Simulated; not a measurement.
# CaO, r2SCAN: a self-consistent calculation at fixed positions

Program: an electronic-structure code (development build), plane waves with its own PAW datasets. The cell matches entry 9006725 of the Crystallography Open Database, at 1.014 times its volume per atom.

## Input

Lengths are in Å, energies in eV and positions fractional. Keys for the starting density, mixing and convergence are left out.

```yaml
crystal:
  lattice:
    - [0.0, 2.47817718, 2.47817718]
    - [2.47817718, 0.0, 2.47817718]
    - [2.47817718, 2.47817718, 0.0]
  atoms:
    - { symbol: Ca, position: [0.0, 0.0, 0.0] }
    - { symbol: O, position: [0.5, 0.5, 0.5] }
kpoints:
  mp_grid: { grid: [6, 6, 6], shift: [0.0, 0.0, 0.0] }
magnetization:
  spin_polarized: false
scf:
  occupations: { method: cold, width: 0.0198 }
  lower_state_search: "off"
hamiltonian:
  pseudopotentials: { kind: paw }
  xc: r2scan
basis:
  ecutwfc: 500
```

## Result

- Free energy: -2394.0022 eV per cell, -1197.0011 eV per atom (its zero depends on the PAW datasets)
- Energy extrapolated to zero smearing: -2394.0022 eV per cell
- Valence electrons: 16
- k-points at the start of the run: 16
- Spin: not polarised

Electrons near each atom are the smooth valence density's integral over a sphere (radii in Å: Ca 1.40, O 0.95). The spheres may overlap, only waves up to 11 Å⁻¹ are summed, and the values aren't ionic charges.

| Atom | Electrons |
|---|---|
| Ca 1 | 8.51 |
| O 2 | 5.65 |

Long-wave Fourier components of the smooth valence density, as its integral over the cell times exp(-iG·r), in electrons:

| h k l | d, Å | Re | Im |
|---|---|---|---|
| 0 0 1 | 2.862 | 0.96 | 0.00 |
| 0 1 0 | 2.862 | 0.96 | 0.00 |
| 1 0 0 | 2.862 | 0.96 | 0.00 |
| 1 1 1 | 2.862 | 0.96 | 0.00 |
| 0 1 1 | 2.478 | 8.68 | 0.00 |
| 1 0 1 | 2.478 | 8.68 | 0.00 |
| 1 1 0 | 2.478 | 8.68 | 0.00 |
| 0 1 -1 | 1.752 | 5.23 | 0.00 |
| 1 0 -1 | 1.752 | 5.23 | 0.00 |
| 1 1 2 | 1.752 | 5.23 | 0.00 |
| 1 2 1 | 1.752 | 5.23 | 0.00 |
| 1 -1 0 | 1.752 | 5.23 | 0.00 |
| 2 1 1 | 1.752 | 5.23 | 0.00 |
| 0 1 2 | 1.494 | 0.27 | 0.00 |

This state isn't known to be the ground state.
